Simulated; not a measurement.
# SmNiGa3, RPBE: a self-consistent calculation at fixed positions

Program: an electronic-structure code (development build), plane waves with its own PAW datasets. The cell is a known structure type with other elements put in, at an estimated volume. It was generated, and needn't be a real material.

## Input

Lengths are in Å, energies in eV and positions fractional. Keys for the starting density, mixing and convergence are left out.

```yaml
crystal:
  lattice:
    - [0.0, 4.231295, 0.0]
    - [4.231295, 0.0, 0.0]
    - [2.115648, 2.115648, -5.197222]
  atoms:
    - { symbol: Sm, position: [0.1365, 0.1365, 0.727] }
    - { symbol: Ni, position: [0.5221, 0.5221, 0.9558] }
    - { symbol: Ga, position: [0.8858, 0.3858, 0.2284] }
    - { symbol: Ga, position: [0.3858, 0.8858, 0.2284] }
    - { symbol: Ga, position: [0.7504, 0.7504, 0.4992] }
kpoints:
  mp_grid: { grid: [5, 5, 4], shift: [0.5, 0.5, 0.0] }
magnetization:
  spin_polarized: false
scf:
  occupations: { method: gaussian, width: 0.1912 }
  lower_state_search: "off"
hamiltonian:
  pseudopotentials: { kind: paw }
  xc: rpbe
basis:
  ecutwfc: 420
```

## Result

- Free energy: -25463.4284 eV per cell, -5092.6857 eV per atom (its zero depends on the PAW datasets)
- Energy extrapolated to zero smearing: -25463.1482 eV per cell
- Valence electrons: 73
- k-points at the start of the run: 33
- Spin: not polarised

Electrons near each atom are the smooth valence density's integral over a sphere (radii in Å: Sm 1.40, Ni 1.38, Ga 1.40). The spheres may overlap, only waves up to 11 Å⁻¹ are summed, and the values aren't ionic charges.

| Atom | Electrons |
|---|---|
| Sm 1 | 13.60 |
| Ni 2 | 17.71 |
| Ga 3 | 12.16 |
| Ga 4 | 12.16 |
| Ga 5 | 12.39 |

Long-wave Fourier components of the smooth valence density, as its integral over the cell times exp(-iG·r), in electrons:

| h k l | d, Å | Re | Im |
|---|---|---|---|
| 0 0 1 | 5.197 | 5.62 | -5.45 |
| 0 1 0 | 3.919 | -8.00 | 4.30 |
| 1 0 0 | 3.919 | -8.00 | 4.30 |
| 1 0 1 | 3.919 | -8.00 | -4.30 |
| 0 1 1 | 3.919 | -8.00 | -4.30 |
| 1 1 1 | 2.992 | 13.1 | 0.00 |
| 1 -1 0 | 2.992 | 13.1 | 0.00 |
| 0 1 2 | 2.681 | -18.3 | 7.46 |
| 0 1 -1 | 2.681 | -18.3 | -7.46 |
| 1 0 2 | 2.681 | -18.3 | 7.46 |
| 1 0 -1 | 2.681 | -18.3 | -7.46 |
| 0 0 2 | 2.599 | -4.08 | 0.17 |
| 1 1 0 | 2.593 | 0.43 | -27.2 |
| 1 1 2 | 2.593 | 0.43 | 27.2 |

This state isn't known to be the ground state.
